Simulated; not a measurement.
# NaS2Rh, r2SCAN +U: a self-consistent calculation at fixed positions

Program: an electronic-structure code (development build), plane waves with its own PAW datasets. The cell is a known structure type with other elements put in, then strained and with its atoms displaced. It was generated, and needn't be a real material.

## Input

Lengths are in Å, energies in eV and positions fractional. Keys for the starting density, mixing and convergence are left out.

```yaml
crystal:
  lattice:
    - [3.622732, -0.016706, -0.076799]
    - [-1.825834, 3.185902, 0.029696]
    - [-0.1187, -2.135157, 5.886306]
  atoms:
    - { symbol: Na, position: [0.995889, 0.013307, 0.006707] }
    - { symbol: S, position: [0.220093, 0.475676, 0.69708] }
    - { symbol: S, position: [0.761643, 0.52517, 0.277959] }
    - { symbol: Rh, position: [0.4999, 0.984193, 0.498744] }
kpoints:
  mp_grid: { grid: [6, 6, 3], shift: [0.0, 0.0, 0.0] }
magnetization:
  spin_polarized: false
scf:
  occupations: { method: cold, width: 0.0998 }
hamiltonian:
  pseudopotentials: { kind: paw }
  xc: r2scan
  hubbard:
    projectors: all-electron-ortho-atomic
    sites:
      - { species: Rh, l: d, u_eff: 0.73 }
      - { species: S, l: p, u_eff: 0.0 }
    v: [{ species: [Rh, S], l: [d, p], v: 1.06, r_cut: 2.788 }]
basis:
  ecutwfc: 500
```

## Result

- Free energy: -9719.4458 eV per cell, -2429.8615 eV per atom (its zero depends on the PAW datasets)
- Energy extrapolated to zero smearing: -9719.4458 eV per cell
- Valence electrons: 38
- k-points at the start of the run: 56
- Spin: not polarised

Electrons near each atom are the smooth valence density's integral over a sphere (radii in Å: Na 1.40, S 1.32, Rh 1.40). The spheres may overlap, only waves up to 11 Å⁻¹ are summed, and the values aren't ionic charges.

| Atom | Electrons |
|---|---|
| Na 1 | 8.42 |
| S 2 | 5.48 |
| S 3 | 5.44 |
| Rh 4 | 16.36 |

Long-wave Fourier components of the smooth valence density, as its integral over the cell times exp(-iG·r), in electrons:

| h k l | d, Å | Re | Im |
|---|---|---|---|
| 0 0 1 | 5.876 | -9.22 | -0.66 |
| 0 1 -1 | 3.130 | -3.73 | -1.33 |
| 1 -1 0 | 3.128 | -4.15 | 1.81 |
| 1 0 0 | 3.063 | -3.51 | 0.21 |
| 1 0 -1 | 2.990 | 12.1 | 0.49 |
| 0 1 0 | 2.983 | 12.0 | 0.52 |
| 1 -1 1 | 2.941 | 12.1 | -1.22 |
| 0 0 2 | 2.938 | 12.7 | -1.09 |
| 1 -1 -1 | 2.610 | 19.3 | -0.13 |
| 0 1 -2 | 2.585 | 19.0 | 0.24 |
| 1 0 1 | 2.506 | 18.4 | 0.40 |
| 1 0 -2 | 2.390 | -1.47 | 0.67 |
| 0 1 1 | 2.353 | -1.29 | -1.55 |
| 1 -1 2 | 2.313 | -1.02 | 1.12 |

This state isn't known to be the ground state.
